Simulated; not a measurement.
# O4Br2Zn2Bi2, PBE: a self-consistent calculation at fixed positions

Program: an electronic-structure code (development build), plane waves with its own PAW datasets. The cell is a known structure type with other elements put in, then strained and with its atoms displaced. It was generated, and needn't be a real material.

## Input

Lengths are in Å, energies in eV and positions fractional. Keys for the starting density, mixing and convergence are left out.

```yaml
crystal:
  lattice:
    - [7.294769, 0.142926, 0.051567]
    - [0.077976, 4.007372, 0.014411]
    - [-1.123942, -0.002144, 5.736534]
  atoms:
    - { symbol: O, position: [0.854035, 0.263038, 0.527804] }
    - { symbol: O, position: [0.129879, 0.710986, 0.444823] }
    - { symbol: O, position: [0.382399, 0.27755, 0.527247] }
    - { symbol: O, position: [0.63968, 0.755026, 0.453751] }
    - { symbol: Br, position: [0.793736, 0.775611, 0.006455] }
    - { symbol: Br, position: [0.158352, 0.144782, 0.939053] }
    - { symbol: Zn, position: [0.928004, 0.69272, 0.660737] }
    - { symbol: Zn, position: [0.113359, 0.270585, 0.284572] }
    - { symbol: Bi, position: [0.600968, 0.221013, 0.325529] }
    - { symbol: Bi, position: [0.403808, 0.741395, 0.685984] }
kpoints:
  mp_grid: { grid: [3, 5, 3], shift: [0.5, 0.0, 0.5] }
magnetization:
  spin_polarized: false
scf:
  occupations: { method: fermi_dirac, width: 0.0264 }
  lower_state_search: "off"
hamiltonian:
  pseudopotentials: { kind: paw }
  xc: pbe
basis:
  ecutwfc: 420
```

## Result

- Free energy: -39265.6976 eV per cell, -3926.5698 eV per atom (its zero depends on the PAW datasets)
- Energy extrapolated to zero smearing: -39265.6976 eV per cell
- Valence electrons: 92
- k-points at the start of the run: 23
- Spin: not polarised

Electrons near each atom are the smooth valence density's integral over a sphere (radii in Å: O 0.95, Br 1.40, Zn 1.40, Bi 1.40). The spheres may overlap, only waves up to 11 Å⁻¹ are summed, and the values aren't ionic charges.

| Atom | Electrons |
|---|---|
| O 1 | 5.70 |
| O 2 | 5.62 |
| O 3 | 5.76 |
| O 4 | 5.75 |
| Br 5 | 6.18 |
| Br 6 | 6.29 |
| Zn 7 | 11.41 |
| Zn 8 | 11.41 |
| Bi 9 | 13.15 |
| Bi 10 | 12.81 |

Long-wave Fourier components of the smooth valence density, as its integral over the cell times exp(-iG·r), in electrons:

| h k l | d, Å | Re | Im |
|---|---|---|---|
| 1 0 0 | 7.164 | 1.59 | -0.27 |
| 0 0 1 | 5.744 | -29.2 | -0.80 |
| 1 0 -1 | 4.952 | 2.55 | -1.89 |
| 1 0 1 | 4.124 | 6.88 | -1.09 |
| 0 1 0 | 4.005 | -2.40 | 0.40 |
| 2 0 0 | 3.582 | 6.19 | -3.57 |
| 1 1 0 | 3.556 | -8.60 | 1.24 |
| 1 -1 0 | 3.438 | 0.87 | -0.23 |
| 2 0 -1 | 3.329 | 24.8 | -6.21 |
| 0 1 1 | 3.296 | -19.4 | -3.18 |
| 0 1 -1 | 3.275 | 31.1 | 1.60 |
| 1 1 -1 | 3.147 | -6.10 | -8.33 |
| 1 -1 -1 | 3.082 | 6.44 | 2.97 |
| 1 1 1 | 2.914 | 0.99 | -3.17 |

This state isn't known to be the ground state.
